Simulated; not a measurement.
# TbSn6Mn6, PBE: a self-consistent calculation at fixed positions

Program: an electronic-structure code (development build), plane waves with its own PAW datasets. The cell is disordered. It was generated, and needn't be a real material.

## Input

Lengths are in Å, energies in eV and positions fractional. Keys for the starting density, mixing and convergence are left out.

```yaml
crystal:
  lattice:
    - [5.816761, 0.29719, 2.112869]
    - [0.010895, 7.621414, -0.168747]
    - [0.681516, 0.189012, 6.067573]
  atoms:
    - { symbol: Tb, position: [0.786396, 0.292432, 0.539589] }
    - { symbol: Sn, position: [0.348476, 0.157775, 0.506585] }
    - { symbol: Sn, position: [0.871729, 0.913677, 0.847541] }
    - { symbol: Sn, position: [0.514984, 0.826026, 0.271135] }
    - { symbol: Sn, position: [0.662163, 0.589883, 0.904359] }
    - { symbol: Sn, position: [0.909823, 0.241526, 0.962615] }
    - { symbol: Sn, position: [0.328834, 0.861075, 0.755003] }
    - { symbol: Mn, position: [0.259051, 0.539415, 0.304811] }
    - { symbol: Mn, position: [0.140566, 0.96412, 0.217776] }
    - { symbol: Mn, position: [0.938489, 0.554337, 0.128966] }
    - { symbol: Mn, position: [0.329973, 0.262348, 0.010343] }
    - { symbol: Mn, position: [0.788174, 0.77024, 0.502052] }
    - { symbol: Mn, position: [0.32521, 0.512306, 0.702611] }
kpoints:
  mp_grid: { grid: [3, 3, 4], shift: [0.5, 0.5, 0.0] }
magnetization:
  spin_polarized: false
scf:
  occupations: { method: fermi_dirac }
  lower_state_search: "off"
hamiltonian:
  pseudopotentials: { kind: paw }
  xc: pbe
basis:
  ecutwfc: 420
```

## Result

- Free energy: -69464.9436 eV per cell, -5343.4572 eV per atom (its zero depends on the PAW datasets)
- Energy extrapolated to zero smearing: -69464.2149 eV per cell
- Valence electrons: 193
- k-points at the start of the run: 19
- Spin: not polarised

Electrons near each atom are the smooth valence density's integral over a sphere (radii in Å: Tb 1.40, Sn 1.40, Mn 1.40). The spheres may overlap, only waves up to 11 Å⁻¹ are summed, and the values aren't ionic charges.

| Atom | Electrons |
|---|---|
| Tb 1 | 16.94 |
| Sn 2 | 12.37 |
| Sn 3 | 12.53 |
| Sn 4 | 12.62 |
| Sn 5 | 12.54 |
| Sn 6 | 12.43 |
| Sn 7 | 12.59 |
| Mn 8 | 14.27 |
| Mn 9 | 14.29 |
| Mn 10 | 14.38 |
| Mn 11 | 14.23 |
| Mn 12 | 14.52 |
| Mn 13 | 14.29 |

Long-wave Fourier components of the smooth valence density, as its integral over the cell times exp(-iG·r), in electrons:

| h k l | d, Å | Re | Im |
|---|---|---|---|
| 0 1 0 | 7.616 | -9.42 | 6.66 |
| 1 0 0 | 5.544 | 2.28 | -7.64 |
| 0 0 1 | 5.470 | 2.66 | 0.05 |
| 1 0 1 | 5.226 | 1.68 | -12.3 |
| 1 1 0 | 4.575 | -5.61 | -8.74 |
| 0 1 -1 | 4.465 | -11.2 | -3.55 |
| 0 1 1 | 4.421 | 2.02 | -3.71 |
| 1 -1 0 | 4.395 | 11.9 | 2.31 |
| 1 1 1 | 4.370 | -6.65 | 7.40 |
| 1 -1 1 | 4.251 | 5.80 | 6.55 |
| 0 2 0 | 3.808 | -5.16 | 9.45 |
| 1 0 -1 | 3.239 | 24.0 | 5.66 |
| 1 2 0 | 3.202 | 4.44 | -28.3 |
| 0 2 -1 | 3.141 | 20.1 | 5.43 |

This state isn't known to be the ground state.
